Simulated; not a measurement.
# Pb2Ni3S2N, PBE with spin-orbit coupling: a self-consistent calculation at fixed positions

Program: an electronic-structure code (development build), plane waves with its own PAW datasets. The cell is a crystal's, with a point defect. It was generated, and needn't be a real material.

## Input

Lengths are in Å, energies in eV and positions fractional. Keys for the starting density, mixing and convergence are left out.

```yaml
crystal:
  lattice:
    - [2.833233, -1.527885, -4.890579]
    - [0.149937, 3.188176, -4.845571]
    - [2.904174, 1.741974, 4.858329]
  atoms:
    - { symbol: Pb, position: [0.002597, 0.011453, 0.000306] }
    - { symbol: Pb, position: [0.495037, 0.503423, 0.519469] }
    - { symbol: Ni, position: [0.501025, 0.997322, 0.503948], spin: 2, spin_axis: [0.49039, 0.29414, 0.82036] }
    - { symbol: Ni, position: [0.001253, 0.509468, 0.498641], spin: 2, spin_axis: [0.49039, 0.29414, 0.82036] }
    - { symbol: Ni, position: [0.995616, 0.012115, 0.498478], spin: 2, spin_axis: [0.49039, 0.29414, 0.82036] }
    - { symbol: S, position: [0.283825, 0.27945, 0.850857] }
    - { symbol: S, position: [0.717863, 0.714748, 0.13744] }
    - { symbol: "N", position: [0.620312, 0.37379, 0.089437] }
kpoints:
  mp_grid: { grid: [4, 4, 4], shift: [0.5, 0.5, 0.0] }
magnetization:
  noncollinear: true
  spin_orbit: true
scf:
  occupations: { method: fermi_dirac }
hamiltonian:
  pseudopotentials: { kind: paw_fr }
  xc: pbe
total_charge: 1
basis:
  ecutwfc: 420
```

## Result

- Free energy: -43607.1735 eV per cell, -5450.8967 eV per atom (its zero depends on the PAW datasets)
- Energy extrapolated to zero smearing: -43607.0790 eV per cell
- Valence electrons: 98
- k-points at the start of the run: 64
- Spin: spinor wavefunctions, with every site's spin moment under 0.01 μB

Electrons near each atom are the smooth valence density's integral over a sphere (radii in Å: Pb 1.40, Ni 1.38, S 1.32, N 1.02). The spheres may overlap, only waves up to 11 Å⁻¹ are summed, and the values aren't ionic charges.

| Atom | Electrons |
|---|---|
| Pb 1 | 12.03 |
| Pb 2 | 11.94 |
| Ni 3 | 17.43 |
| Ni 4 | 17.50 |
| Ni 5 | 17.42 |
| S 6 | 5.36 |
| S 7 | 5.20 |
| N 8 | 4.65 |

Long-wave Fourier components of the smooth valence density, as its integral over the cell times exp(-iG·r), in electrons:

| h k l | d, Å | Re | Im |
|---|---|---|---|
| 1 1 -1 | 4.864 | 17.3 | 0.39 |
| 0 0 1 | 4.802 | -38.8 | -0.70 |
| 0 1 0 | 4.554 | 11.1 | -3.45 |
| 1 0 0 | 4.550 | 11.0 | 2.76 |
| 1 1 0 | 4.184 | 1.12 | -0.60 |
| 1 0 -1 | 4.040 | -6.77 | 2.59 |
| 0 1 -1 | 3.961 | -3.66 | -3.75 |
| 1 1 -2 | 2.960 | 5.22 | 3.45 |
| 2 1 -1 | 2.919 | 2.48 | -0.35 |
| 0 1 1 | 2.894 | 0.84 | -1.76 |
| 1 2 -1 | 2.890 | 5.27 | 0.76 |
| 1 0 1 | 2.862 | 3.12 | 1.51 |
| 1 -1 0 | 2.712 | 4.45 | -1.48 |
| 2 2 -1 | 2.537 | -35.1 | 2.33 |

This state isn't known to be the ground state.
